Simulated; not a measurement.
# Ce2LiF6Mo, r2SCAN +U: a self-consistent calculation at fixed positions

Program: an electronic-structure code (development build), plane waves with its own PAW datasets. The cell is a known structure type with other elements put in, at an estimated volume. It was generated, and needn't be a real material.

## Input

Lengths are in Å, energies in eV and positions fractional. Keys for the starting density, mixing and convergence are left out.

```yaml
crystal:
  lattice:
    - [0.0, 4.08796162, 4.08796162]
    - [4.08796162, 0.0, 4.08796162]
    - [4.08796162, 4.08796162, 0.0]
  atoms:
    - { symbol: Ce, position: [0.25, 0.25, 0.25], spin: 1.0 }
    - { symbol: Ce, position: [0.75, 0.75, 0.75], spin: 1.0 }
    - { symbol: Li, position: [0.5, 0.5, 0.5] }
    - { symbol: F, position: [0.76, 0.24, 0.24] }
    - { symbol: F, position: [0.24, 0.76, 0.24] }
    - { symbol: F, position: [0.24, 0.76, 0.76] }
    - { symbol: F, position: [0.76, 0.24, 0.76] }
    - { symbol: F, position: [0.24, 0.24, 0.76] }
    - { symbol: F, position: [0.76, 0.76, 0.24] }
    - { symbol: Mo, position: [0.0, 0.0, 0.0], spin: 2.0 }
kpoints:
  mp_grid: { grid: [4, 4, 4], shift: [0.0, 0.0, 0.0] }
magnetization:
  spin_polarized: true
scf:
  occupations: { method: gaussian, width: 0.1018 }
  lower_state_search: full
hamiltonian:
  pseudopotentials: { kind: paw }
  xc: r2scan
  hubbard:
    projectors: all-electron-ortho-atomic
    sites: [{ species: Ce, l: f, u: 7.94, j: 0.76 }]
basis:
  ecutwfc: 500
```

## Result

- Free energy: -23215.8021 eV per cell, -2321.5802 eV per atom (its zero depends on the PAW datasets)
- Energy extrapolated to zero smearing: -23215.7945 eV per cell
- Valence electrons: 83
- k-points at the start of the run: 36 (the crystal's symmetry wasn't imposed)
- Spin: collinear
- Total spin moment of the cell: about 2.9 μB

Electrons near each atom are the smooth valence density's integral over a sphere (radii in Å: Ce 1.40, Li 1.40, F 0.96, Mo 1.40). The spheres may overlap, only waves up to 11 Å⁻¹ are summed, and the values aren't ionic charges. The spin moments are the program's own, from other spheres that don't overlap.

| Atom | Electrons | Spin moment, μB |
|---|---|---|
| Ce 1 | 9.57 | 2.02 |
| Ce 2 | 9.57 | 2.02 |
| Li 3 | 2.98 | 0.00 |
| F 4 | 6.80 | -0.04 |
| F 5 | 6.80 | -0.02 |
| F 6 | 6.80 | -0.04 |
| F 7 | 6.80 | -0.02 |
| F 8 | 6.80 | -0.04 |
| F 9 | 6.80 | -0.04 |
| Mo 10 | 13.72 | -0.98 |

Long-wave Fourier components of the smooth valence density, as its integral over the cell times exp(-iG·r), in electrons:

| h k l | d, Å | Re | Im |
|---|---|---|---|
| 0 0 1 | 4.720 | 10.9 | 0.00 |
| 0 1 0 | 4.720 | 10.9 | 0.00 |
| 1 0 0 | 4.720 | 10.9 | 0.00 |
| 1 1 1 | 4.720 | 10.9 | 0.00 |
| 0 1 1 | 4.088 | 10.3 | 0.00 |
| 1 0 1 | 4.088 | 10.3 | 0.00 |
| 1 1 0 | 4.088 | 10.3 | 0.00 |
| 0 1 -1 | 2.891 | 7.96 | 0.00 |
| 1 0 -1 | 2.891 | 7.93 | 0.00 |
| 1 1 2 | 2.891 | 7.91 | 0.00 |
| 1 2 1 | 2.891 | 8.16 | 0.00 |
| 1 -1 0 | 2.891 | 7.91 | 0.00 |
| 2 1 1 | 2.891 | 7.96 | 0.00 |
| 0 1 2 | 2.465 | 3.95 | 0.00 |

This state isn't known to be the ground state. An open f shell has many self-consistent states, and a run often ends in a higher one.
